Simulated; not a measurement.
# Sr2MnO4, PBEsol with spin-orbit coupling: a self-consistent calculation at fixed positions

Program: an electronic-structure code (development build), plane waves with its own PAW datasets. The cell matches entry 1008125 of the Crystallography Open Database, at 1.020 times its volume per atom.

## Input

Lengths are in Å, energies in eV and positions fractional. Keys for the starting density, mixing and convergence are left out.

```yaml
crystal:
  lattice:
    - [-1.9061232, 1.9061232, 6.2896529]
    - [1.9061232, -1.9061232, 6.2896529]
    - [1.9061232, 1.9061232, -6.2896529]
  atoms:
    - { symbol: Sr, position: [0.356, 0.356, 0.0] }
    - { symbol: Sr, position: [0.644, 0.644, 0.0] }
    - { symbol: Mn, position: [0.0, 0.0, 0.0], spin: 4.5, spin_axis: [-0.06922, -0.98508, 0.15755] }
    - { symbol: O, position: [0.5, 0.0, 0.5] }
    - { symbol: O, position: [0.0, 0.5, 0.5] }
    - { symbol: O, position: [0.157, 0.157, 0.0] }
    - { symbol: O, position: [0.843, 0.843, 0.0] }
kpoints:
  mp_grid: { grid: [5, 5, 7], shift: [0.5, 0.5, 0.5] }
magnetization:
  noncollinear: true
  spin_orbit: true
scf:
  occupations: { method: fermi_dirac }
hamiltonian:
  pseudopotentials: { kind: paw_fr }
  xc: pbesol
basis:
  ecutwfc: 420
```

## Result

- Free energy: -13105.4082 eV per cell, -1872.2012 eV per atom (its zero depends on the PAW datasets)
- Energy extrapolated to zero smearing: -13105.3960 eV per cell
- Valence electrons: 59
- k-points at the start of the run: 88
- Spin: spinor wavefunctions
- Total spin moment of the cell: about (-0.2, -3.0, 0.5) μB

Electrons near each atom are the smooth valence density's integral over a sphere (radii in Å: Sr 1.40, Mn 1.40, O 0.95). The spheres may overlap, only waves up to 11 Å⁻¹ are summed, and the values aren't ionic charges. The spin moments are the program's own, under a smooth weight round each atom that overlaps its neighbours', so an atom can show some of a neighbour's spin and they needn't add up to the total.

| Atom | Electrons | Spin moment (x, y, z), μB |
|---|---|---|
| Sr 1 | 8.13 | 0.00, -0.01, 0.00 |
| Sr 2 | 8.13 | 0.00, -0.01, 0.00 |
| Mn 3 | 15.64 | -0.17, -2.45, 0.39 |
| O 4 | 5.71 | -0.03, -0.36, 0.06 |
| O 5 | 5.71 | -0.03, -0.36, 0.06 |
| O 6 | 5.61 | -0.01, -0.14, 0.02 |
| O 7 | 5.61 | -0.01, -0.14, 0.02 |

Long-wave Fourier components of the smooth valence density, as its integral over the cell times exp(-iG·r), in electrons:

| h k l | d, Å | Re | Im |
|---|---|---|---|
| 1 1 -1 | 6.290 | 16.6 | 0.00 |
| 0 1 0 | 3.648 | 9.74 | 0.00 |
| 0 1 -1 | 3.648 | 9.74 | 0.00 |
| 1 0 0 | 3.648 | 9.74 | 0.00 |
| 1 0 -1 | 3.648 | 9.74 | 0.00 |
| 2 2 -2 | 3.145 | 4.38 | 0.00 |
| 1 2 -2 | 2.821 | 9.10 | 0.00 |
| 1 2 -1 | 2.821 | 9.10 | 0.00 |
| 2 1 -2 | 2.821 | 9.10 | 0.00 |
| 2 1 -1 | 2.821 | 9.10 | 0.00 |
| 0 0 1 | 2.696 | 17.7 | 0.00 |
| 1 -1 0 | 2.696 | 17.7 | 0.00 |
| 0 2 -1 | 2.478 | -3.55 | 0.00 |
| 1 1 0 | 2.478 | -3.55 | 0.00 |

This state isn't known to be the ground state.
